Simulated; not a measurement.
# Zn6Ge3La2, a composed functional: a self-consistent calculation at fixed positions

Program: an electronic-structure code (development build), plane waves with its own PAW datasets. The cell is strained, with displaced atoms. It was generated, and needn't be a real material.

## Input

Lengths are in Å, energies in eV and positions fractional. Keys for the starting density, mixing and convergence are left out.

```yaml
crystal:
  lattice:
    - [7.813464, 0.038864, 0.02523]
    - [-3.873074, 6.804986, -0.012868]
    - [0.013581, -0.000157, 4.232717]
  atoms:
    - { symbol: Zn, position: [0.215621, 0.024829, 0.984165] }
    - { symbol: Zn, position: [0.822606, 0.851411, 0.016457] }
    - { symbol: Zn, position: [0.000432, 0.198509, 0.022314] }
    - { symbol: Ge, position: [0.399117, 0.020365, 0.562171] }
    - { symbol: Ge, position: [0.6447, 0.635486, 0.512727] }
    - { symbol: Ge, position: [0.992808, 0.367041, 0.481723] }
    - { symbol: La, position: [0.33727, 0.683793, 0.980446] }
    - { symbol: La, position: [0.663705, 0.321918, 0.977058] }
    - { symbol: Zn, position: [0.717831, 0.007899, 0.520974] }
    - { symbol: Zn, position: [0.26234, 0.277616, 0.511242] }
    - { symbol: Zn, position: [0.999944, 0.714011, 0.490216] }
kpoints:
  mp_grid: { grid: [3, 3, 4], shift: [0.5, 0.0, 0.5] }
magnetization:
  spin_polarized: false
scf:
  occupations: { method: fermi_dirac, width: 0.0134 }
  lower_state_search: "off"
hamiltonian:
  pseudopotentials: { kind: paw }
  xc: { exchange: rpw86, correlation: lyp }
basis:
  ecutwfc: 420
```

## Result

- Free energy: -45676.9552 eV per cell, -4152.4505 eV per atom (its zero depends on the PAW datasets)
- Energy extrapolated to zero smearing: -45676.9551 eV per cell
- Valence electrons: 136
- k-points at the start of the run: 18
- Spin: not polarised

Electrons near each atom are the smooth valence density's integral over a sphere (radii in Å: Zn 1.40, Ge 1.40, La 1.40). The spheres may overlap, only waves up to 11 Å⁻¹ are summed, and the values aren't ionic charges.

| Atom | Electrons |
|---|---|
| Zn 1 | 11.45 |
| Zn 2 | 11.40 |
| Zn 3 | 11.53 |
| Ge 4 | 13.21 |
| Ge 5 | 13.06 |
| Ge 6 | 13.19 |
| La 7 | 8.18 |
| La 8 | 8.25 |
| Zn 9 | 11.35 |
| Zn 10 | 11.23 |
| Zn 11 | 11.20 |

Long-wave Fourier components of the smooth valence density, as its integral over the cell times exp(-iG·r), in electrons:

| h k l | d, Å | Re | Im |
|---|---|---|---|
| 0 1 0 | 6.824 | 16.0 | -5.33 |
| 1 0 0 | 6.810 | 11.8 | 2.07 |
| 1 -1 0 | 6.752 | 8.97 | 2.49 |
| 0 0 1 | 4.233 | -20.9 | 5.65 |
| 1 1 0 | 3.949 | -21.0 | -14.1 |
| 1 -2 0 | 3.915 | -13.8 | -13.7 |
| 2 -1 0 | 3.906 | -13.8 | 17.6 |
| 1 0 1 | 3.604 | 10.1 | -11.8 |
| 0 1 -1 | 3.597 | 12.1 | -5.88 |
| 0 1 1 | 3.597 | 12.1 | 3.90 |
| 1 -1 1 | 3.595 | 13.1 | -1.79 |
| 1 0 -1 | 3.586 | 4.28 | 4.62 |
| 1 -1 -1 | 3.577 | 4.58 | 3.37 |
| 0 2 0 | 3.412 | -7.59 | -3.70 |

This state isn't known to be the ground state.
